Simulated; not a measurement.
# Be15, LDA: a self-consistent calculation at fixed positions

Program: an electronic-structure code (development build), plane waves with its own PAW datasets. The cell is a known structure type with other elements put in, at an estimated volume, with no exact symmetry. It was generated, and needn't be a real material.

## Input

Lengths are in Å, energies in eV and positions fractional. Keys for the starting density, mixing and convergence are left out.

```yaml
crystal:
  lattice:
    - [4.16144814, -0.00680555, 0.00395706]
    - [-1.89821714, 7.03710165, 0.00337511]
    - [-0.74558426, -0.15000371, 4.06963841]
  atoms:
    - { symbol: Be, position: [0.734192, 0.365255, 0.180586] }
    - { symbol: Be, position: [0.240516, 0.623418, 0.787648] }
    - { symbol: Be, position: [0.034879, 0.008935, 0.996694] }
    - { symbol: Be, position: [0.916971, 0.118505, 0.47874] }
    - { symbol: Be, position: [0.111624, 0.877015, 0.512906] }
    - { symbol: Be, position: [0.837206, 0.406918, 0.678969] }
    - { symbol: Be, position: [0.138485, 0.584287, 0.298748] }
    - { symbol: Be, position: [0.156066, 0.311313, 0.040948] }
    - { symbol: Be, position: [0.840461, 0.667039, 0.964138] }
    - { symbol: Be, position: [0.526444, 0.131442, 0.828091] }
    - { symbol: Be, position: [0.456863, 0.870356, 0.134137] }
    - { symbol: Be, position: [0.428437, 0.119518, 0.349487] }
    - { symbol: Be, position: [0.581729, 0.866435, 0.675147] }
    - { symbol: Be, position: [0.306706, 0.377605, 0.569726] }
    - { symbol: Be, position: [0.692446, 0.640849, 0.426064] }
kpoints:
  mp_grid: { grid: [5, 3, 5], shift: [0.5, 0.5, 0.5] }
magnetization:
  spin_polarized: false
scf:
  occupations: { method: fermi_dirac, width: 0.1041 }
  lower_state_search: "off"
hamiltonian:
  pseudopotentials: { kind: paw }
  xc: lda
basis:
  ecutwfc: 420
```

## Result

- Free energy: -1320.3314 eV per cell, -88.0221 eV per atom (its zero depends on the PAW datasets)
- Energy extrapolated to zero smearing: -1320.2938 eV per cell
- Valence electrons: 30
- k-points at the start of the run: 38
- Spin: not polarised

Electrons near each atom are the smooth valence density's integral over a sphere (radii in Å: Be 1.31). The spheres may overlap, only waves up to 11 Å⁻¹ are summed, and the values aren't ionic charges.

| Atom | Electrons |
|---|---|
| Be 1 | 2.45 |
| Be 2 | 2.53 |
| Be 3 | 2.32 |
| Be 4 | 2.30 |
| Be 5 | 2.38 |
| Be 6 | 2.60 |
| Be 7 | 2.66 |
| Be 8 | 2.32 |
| Be 9 | 2.37 |
| Be 10 | 2.35 |
| Be 11 | 2.28 |
| Be 12 | 2.72 |
| Be 13 | 2.61 |
| Be 14 | 2.44 |
| Be 15 | 2.40 |

Long-wave Fourier components of the smooth valence density, as its integral over the cell times exp(-iG·r), in electrons:

| h k l | d, Å | Re | Im |
|---|---|---|---|
| 0 1 0 | 7.029 | -0.16 | -0.09 |
| 0 0 1 | 4.071 | -0.95 | 0.17 |
| 1 0 0 | 3.949 | 0.48 | -0.36 |
| 1 -1 0 | 3.912 | -1.41 | -0.39 |
| 0 1 -1 | 3.579 | 0.49 | -0.05 |
| 0 2 0 | 3.515 | 0.36 | -0.22 |
| 0 1 1 | 3.468 | -0.22 | -0.05 |
| 1 0 -1 | 3.134 | 0.55 | 0.17 |
| 1 1 0 | 3.110 | -1.26 | -0.32 |
| 1 -1 -1 | 3.078 | 0.49 | -0.08 |
| 1 -2 0 | 3.057 | 0.64 | -0.03 |
| 0 2 -1 | 2.709 | 0.11 | 0.04 |
| 1 1 -1 | 2.687 | 0.05 | -0.25 |
| 1 -1 1 | 2.619 | -0.92 | -0.13 |

This state isn't known to be the ground state.
